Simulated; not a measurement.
# Au6Ge2Sr2C2Cl6F6Si2, a composed functional: a self-consistent calculation at fixed positions

Program: an electronic-structure code (development build), plane waves with its own PAW datasets. The cell is a stack of two films. It was generated, and needn't be a real material.

## Input

Lengths are in Å, energies in eV and positions fractional. Keys for the starting density, mixing and convergence are left out.

```yaml
crystal:
  lattice:
    - [6.241007, -0.169101, -0.02825]
    - [0.352409, -7.610176, 0.111546]
    - [-0.054115, -0.169631, 11.895796]
  atoms:
    - { symbol: Au, position: [0.127454, 0.494983, 0.12339] }
    - { symbol: Au, position: [0.635448, 0.484352, 0.123501] }
    - { symbol: Au, position: [0.636462, 0.774542, 0.307876] }
    - { symbol: Au, position: [0.125877, 0.776176, 0.305422] }
    - { symbol: Au, position: [0.883337, 0.494906, 0.333647] }
    - { symbol: Au, position: [0.38193, 0.051692, 0.281854] }
    - { symbol: Ge, position: [0.877859, 0.739542, 0.130662] }
    - { symbol: Ge, position: [0.369577, 0.250724, 0.119408] }
    - { symbol: Sr, position: [0.375538, 0.851803, 0.035108] }
    - { symbol: Sr, position: [0.88766, 0.131632, 0.214112] }
    - { symbol: C, position: [0.893926, 0.932435, 0.553649] }
    - { symbol: C, position: [0.420828, 0.281463, 0.713474] }
    - { symbol: Cl, position: [0.835252, 0.504494, 0.518053] }
    - { symbol: Cl, position: [0.469997, 0.419231, 0.950865] }
    - { symbol: Cl, position: [0.469375, 0.699549, 0.746676] }
    - { symbol: Cl, position: [0.85489, 0.995838, 0.888735] }
    - { symbol: F, position: [0.681495, 0.950419, 0.554529] }
    - { symbol: F, position: [0.632524, 0.259732, 0.710079] }
    - { symbol: Cl, position: [0.279918, 0.706077, 0.440108] }
    - { symbol: Cl, position: [0.024806, 0.501906, 0.818817] }
    - { symbol: Si, position: [0.965035, 0.736043, 0.451433] }
    - { symbol: Si, position: [0.341228, 0.479355, 0.811204] }
    - { symbol: F, position: [0.969405, 0.90509, 0.639487] }
    - { symbol: F, position: [0.335138, 0.13467, 0.751666] }
    - { symbol: F, position: [0.332469, 0.30816, 0.618677] }
    - { symbol: F, position: [0.966121, 0.077179, 0.513639] }
kpoints:
  mp_grid: { grid: [3, 3, 2], shift: [0.5, 0.5, 0.0] }
magnetization:
  spin_polarized: false
scf:
  occupations: { method: fermi_dirac }
  lower_state_search: "off"
hamiltonian:
  pseudopotentials: { kind: paw }
  xc: { exchange: r2scan, correlation: pbesol }
basis:
  ecutwfc: 500
```

## Result

- Free energy: -107973.9903 eV per cell, -4152.8458 eV per atom (its zero depends on the PAW datasets)
- Energy extrapolated to zero smearing: -107973.9276 eV per cell
- Valence electrons: 262
- k-points at the start of the run: 10
- Spin: not polarised

Electrons near each atom are the smooth valence density's integral over a sphere (radii in Å: Au 1.40, Ge 1.40, Sr 1.40, C 1.06, Cl 1.28, F 0.96, Si 1.40). The spheres may overlap, only waves up to 11 Å⁻¹ are summed, and the values aren't ionic charges.

| Atom | Electrons |
|---|---|
| Au 1 | 18.11 |
| Au 2 | 18.04 |
| Au 3 | 18.08 |
| Au 4 | 18.88 |
| Au 5 | 18.20 |
| Au 6 | 18.02 |
| Ge 7 | 13.22 |
| Ge 8 | 13.36 |
| Sr 9 | 7.93 |
| Sr 10 | 8.02 |
| C 11 | 7.05 |
| C 12 | 6.07 |
| Cl 13 | 6.46 |
| Cl 14 | 6.68 |
| Cl 15 | 6.32 |
| Cl 16 | 6.17 |
| F 17 | 6.94 |
| F 18 | 6.92 |
| Cl 19 | 7.19 |
| Cl 20 | 6.36 |
| Si 21 | 5.13 |
| Si 22 | 4.88 |
| F 23 | 7.20 |
| F 24 | 6.91 |
| F 25 | 7.01 |
| F 26 | 6.97 |

Long-wave Fourier components of the smooth valence density, as its integral over the cell times exp(-iG·r), in electrons:

| h k l | d, Å | Re | Im |
|---|---|---|---|
| 0 0 1 | 11.892 | 1.37 | -73.3 |
| 0 1 0 | 7.595 | -16.8 | 21.2 |
| 0 1 1 | 6.488 | 5.98 | -0.57 |
| 0 1 -1 | 6.317 | -61.2 | -28.3 |
| 1 0 0 | 6.226 | 2.48 | 2.28 |
| 0 0 2 | 5.946 | -43.8 | -27.4 |
| 1 0 -1 | 5.541 | -22.9 | -0.05 |
| 1 0 1 | 5.492 | -13.5 | -26.2 |
| 1 1 0 | 4.999 | -27.1 | 17.6 |
| 0 1 2 | 4.750 | -32.8 | 11.7 |
| 1 -1 0 | 4.651 | 7.10 | -33.7 |
| 1 1 1 | 4.626 | -22.5 | 35.0 |
| 0 1 -2 | 4.617 | 22.1 | -12.5 |
| 1 1 -1 | 4.591 | 17.9 | -19.4 |

This state isn't known to be the ground state.
